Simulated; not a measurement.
# Sr4Pd12, PBE: a self-consistent calculation at fixed positions

Program: an electronic-structure code (development build), plane waves with its own PAW datasets. The cell is a known structure type with other elements put in, then strained and with its atoms displaced. It was generated, and needn't be a real material.

## Input

Lengths are in Å, energies in eV and positions fractional. Keys for the starting density, mixing and convergence are left out.

```yaml
crystal:
  lattice:
    - [2.971938, 5.228309, -0.081996]
    - [-3.017517, 5.254624, 0.013706]
    - [-0.159918, -0.065883, 9.909391]
  atoms:
    - { symbol: Sr, position: [0.328324, 0.351784, 0.232957] }
    - { symbol: Sr, position: [0.66224, 0.656695, 0.758035] }
    - { symbol: Sr, position: [0.005889, 0.963317, 0.01415] }
    - { symbol: Sr, position: [0.00386, 0.965908, 0.498747] }
    - { symbol: Pd, position: [0.504655, 0.480101, 0.977513] }
    - { symbol: Pd, position: [0.494305, 0.009269, 0.520064] }
    - { symbol: Pd, position: [0.002112, 0.486602, 0.999293] }
    - { symbol: Pd, position: [0.485219, 0.522283, 0.49915] }
    - { symbol: Pd, position: [0.521373, 0.998355, 0.008094] }
    - { symbol: Pd, position: [0.957337, 0.535892, 0.472837] }
    - { symbol: Pd, position: [0.872744, 0.821601, 0.253773] }
    - { symbol: Pd, position: [0.210621, 0.667451, 0.732459] }
    - { symbol: Pd, position: [0.348565, 0.841828, 0.252607] }
    - { symbol: Pd, position: [0.162139, 0.169648, 0.723672] }
    - { symbol: Pd, position: [0.856786, 0.309485, 0.242589] }
    - { symbol: Pd, position: [0.66723, 0.158916, 0.740033] }
kpoints:
  mp_grid: { grid: [4, 4, 2], shift: [0.0, 0.5, 0.5] }
magnetization:
  spin_polarized: false
scf:
  occupations: { method: fermi_dirac }
  lower_state_search: "off"
hamiltonian:
  pseudopotentials: { kind: paw }
  xc: pbe
basis:
  ecutwfc: 420
```

## Result

- Free energy: -97854.7337 eV per cell, -6115.9209 eV per atom (its zero depends on the PAW datasets)
- Energy extrapolated to zero smearing: -97854.5719 eV per cell
- Valence electrons: 256
- k-points at the start of the run: 16
- Spin: not polarised

Electrons near each atom are the smooth valence density's integral over a sphere (radii in Å: Sr 1.40, Pd 1.40). The spheres may overlap, only waves up to 11 Å⁻¹ are summed, and the values aren't ionic charges.

| Atom | Electrons |
|---|---|
| Sr 1 | 8.26 |
| Sr 2 | 8.30 |
| Sr 3 | 8.27 |
| Sr 4 | 8.34 |
| Pd 5 | 17.22 |
| Pd 6 | 17.20 |
| Pd 7 | 17.20 |
| Pd 8 | 17.20 |
| Pd 9 | 17.18 |
| Pd 10 | 17.20 |
| Pd 11 | 17.29 |
| Pd 12 | 17.23 |
| Pd 13 | 17.17 |
| Pd 14 | 17.16 |
| Pd 15 | 17.18 |
| Pd 16 | 17.19 |

Long-wave Fourier components of the smooth valence density, as its integral over the cell times exp(-iG·r), in electrons:

| h k l | d, Å | Re | Im |
|---|---|---|---|
| 0 0 1 | 9.905 | -4.12 | -0.41 |
| 1 1 0 | 5.241 | -3.75 | 1.80 |
| 0 1 0 | 5.219 | -6.60 | 4.56 |
| 1 0 0 | 5.178 | -8.20 | -0.41 |
| 0 0 2 | 4.952 | -0.54 | -8.09 |
| 0 1 1 | 4.659 | 12.0 | -7.54 |
| 1 1 -1 | 4.658 | 10.1 | -2.16 |
| 1 0 -1 | 4.655 | -13.6 | 16.8 |
| 1 1 1 | 4.607 | -12.0 | 8.19 |
| 0 1 -1 | 4.577 | -16.8 | -7.08 |
| 1 0 1 | 4.526 | 12.3 | -10.3 |
| 1 0 -2 | 3.642 | -15.8 | 4.29 |
| 0 1 2 | 3.631 | -29.4 | -10.4 |
| 1 1 -2 | 3.624 | -26.5 | 3.05 |

This state isn't known to be the ground state.
